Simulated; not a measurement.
# Ag8Cd4, a composed functional: a self-consistent calculation at fixed positions

Program: an electronic-structure code (development build), plane waves with its own PAW datasets. The cell is a known structure type with other elements put in, at an estimated volume. It was generated, and needn't be a real material.

## Input

Lengths are in Å, energies in eV and positions fractional. Keys for the starting density, mixing and convergence are left out.

```yaml
crystal:
  lattice:
    - [7.66025, 0.0, 0.0]
    - [0.0, 4.242017, 0.0]
    - [2.998614, 0.0, 7.088582]
  atoms:
    - { symbol: Ag, position: [0.647, 0.152, 0.371] }
    - { symbol: Ag, position: [0.853, 0.652, 0.129] }
    - { symbol: Ag, position: [0.353, 0.848, 0.629] }
    - { symbol: Ag, position: [0.147, 0.348, 0.871] }
    - { symbol: Ag, position: [0.337, 0.837, 0.995] }
    - { symbol: Ag, position: [0.163, 0.337, 0.505] }
    - { symbol: Ag, position: [0.663, 0.163, 0.005] }
    - { symbol: Ag, position: [0.837, 0.663, 0.495] }
    - { symbol: Cd, position: [0.029, 0.159, 0.243] }
    - { symbol: Cd, position: [0.471, 0.659, 0.257] }
    - { symbol: Cd, position: [0.971, 0.841, 0.757] }
    - { symbol: Cd, position: [0.529, 0.341, 0.743] }
kpoints:
  mp_grid: { grid: [3, 4, 3], shift: [0.5, 0.5, 0.0] }
magnetization:
  spin_polarized: false
scf:
  occupations: { method: cold, width: 0.0298 }
  lower_state_search: "off"
hamiltonian:
  pseudopotentials: { kind: paw }
  xc: { exchange: r2scan, correlation: pbe }
basis:
  ecutwfc: 500
```

## Result

- Free energy: -93898.1305 eV per cell, -7824.8442 eV per atom (its zero depends on the PAW datasets)
- Energy extrapolated to zero smearing: -93898.1307 eV per cell
- Valence electrons: 232
- k-points at the start of the run: 10
- Spin: not polarised

Electrons near each atom are the smooth valence density's integral over a sphere (radii in Å: Ag 1.40, Cd 1.40). The spheres may overlap, only waves up to 11 Å⁻¹ are summed, and the values aren't ionic charges.

| Atom | Electrons |
|---|---|
| Ag 1 | 18.23 |
| Ag 2 | 18.23 |
| Ag 3 | 18.23 |
| Ag 4 | 18.23 |
| Ag 5 | 18.12 |
| Ag 6 | 18.12 |
| Ag 7 | 18.12 |
| Ag 8 | 18.12 |
| Cd 9 | 18.87 |
| Cd 10 | 18.87 |
| Cd 11 | 18.87 |
| Cd 12 | 18.87 |

Long-wave Fourier components of the smooth valence density, as its integral over the cell times exp(-iG·r), in electrons:

| h k l | d, Å | Re | Im |
|---|---|---|---|
| 1 0 1 | 6.400 | 24.4 | 0.00 |
| 1 0 -1 | 4.242 | -29.0 | 0.00 |
| 0 1 1 | 3.640 | 8.37 | 0.00 |
| 0 1 -1 | 3.640 | 8.37 | 0.00 |
| 1 1 0 | 3.635 | -3.24 | 0.00 |
| 1 -1 0 | 3.635 | -3.24 | 0.00 |
| 0 0 2 | 3.544 | -5.89 | 0.00 |
| 1 1 1 | 3.536 | -12.9 | 0.00 |
| 1 -1 1 | 3.536 | 12.9 | 0.00 |
| 2 0 0 | 3.527 | 14.3 | 0.00 |
| 2 0 2 | 3.200 | -29.6 | 0.00 |
| 1 1 -1 | 2.999 | 39.5 | 0.00 |
| 1 -1 -1 | 2.999 | -39.5 | 0.00 |
| 1 1 2 | 2.839 | -61.0 | 0.00 |

This state isn't known to be the ground state.
